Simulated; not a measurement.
# Cd2BF6, HSE06: a self-consistent calculation at fixed positions

Program: an electronic-structure code (development build), plane waves with its own PAW datasets. The cell is a known structure type with other elements put in, at an estimated volume. It was generated, and needn't be a real material.

## Input

Lengths are in Å, energies in eV and positions fractional. Keys for the starting density, mixing and convergence are left out.

```yaml
crystal:
  lattice:
    - [0.0, 3.766517, 3.766517]
    - [3.766517, 0.0, 3.766517]
    - [3.766517, 3.766517, 0.0]
  atoms:
    - { symbol: Cd, position: [0.25, 0.25, 0.25] }
    - { symbol: Cd, position: [0.75, 0.75, 0.75] }
    - { symbol: B, position: [0.0, 0.0, 0.0] }
    - { symbol: F, position: [0.7933, 0.2067, 0.2067] }
    - { symbol: F, position: [0.2067, 0.7933, 0.2067] }
    - { symbol: F, position: [0.2067, 0.7933, 0.7933] }
    - { symbol: F, position: [0.7933, 0.2067, 0.7933] }
    - { symbol: F, position: [0.2067, 0.2067, 0.7933] }
    - { symbol: F, position: [0.7933, 0.7933, 0.2067] }
kpoints:
  mp_grid: { grid: [3, 3, 3], shift: [0, 0, 0] }
magnetization:
  spin_polarized: false
scf:
  occupations: { method: methfessel_paxton, width: 0.0423 }
hamiltonian:
  pseudopotentials: { kind: paw }
  xc: hse06
basis:
  ecutwfc: 420
```

## Result

The hybrid ran on the mesh above. Its free energy and density were then corrected to a 4×4×4 mesh, by adding the change that a PBE run showed between the two meshes.

- Free energy: -21521.0133 eV per cell, -2391.2237 eV per atom (its zero depends on the PAW datasets)
- Valence electrons: 85
- k-points at the start of the run: 4
- Spin: not polarised

Electrons near each atom are the smooth valence density's integral over a sphere (radii in Å: Cd 1.40, B 1.15, F 0.96). The spheres may overlap, only waves up to 11 Å⁻¹ are summed, and the values aren't ionic charges.

| Atom | Electrons |
|---|---|
| Cd 1 | 18.31 |
| Cd 2 | 18.31 |
| B 3 | 4.87 |
| F 4 | 6.82 |
| F 5 | 6.82 |
| F 6 | 6.82 |
| F 7 | 6.82 |
| F 8 | 6.82 |
| F 9 | 6.82 |

Long-wave Fourier components of the smooth valence density, as its integral over the cell times exp(-iG·r), in electrons:

| h k l | d, Å | Re | Im |
|---|---|---|---|
| 0 0 1 | 4.349 | 11.8 | 0.00 |
| 0 1 0 | 4.349 | 11.8 | 0.00 |
| 1 0 0 | 4.349 | 11.8 | 0.00 |
| 1 1 1 | 4.349 | 11.8 | 0.00 |
| 0 1 1 | 3.767 | -15.0 | 0.00 |
| 1 0 1 | 3.767 | -15.0 | 0.00 |
| 1 1 0 | 3.767 | -15.0 | 0.00 |
| 0 1 -1 | 2.663 | 18.2 | 0.00 |
| 1 0 -1 | 2.663 | 18.2 | 0.00 |
| 1 1 2 | 2.663 | 18.2 | 0.00 |
| 1 2 1 | 2.663 | 18.2 | 0.00 |
| 1 -1 0 | 2.663 | 18.2 | 0.00 |
| 2 1 1 | 2.663 | 18.2 | 0.00 |
| 1 1 -1 | 2.271 | -1.18 | 0.00 |

This state isn't known to be the ground state.
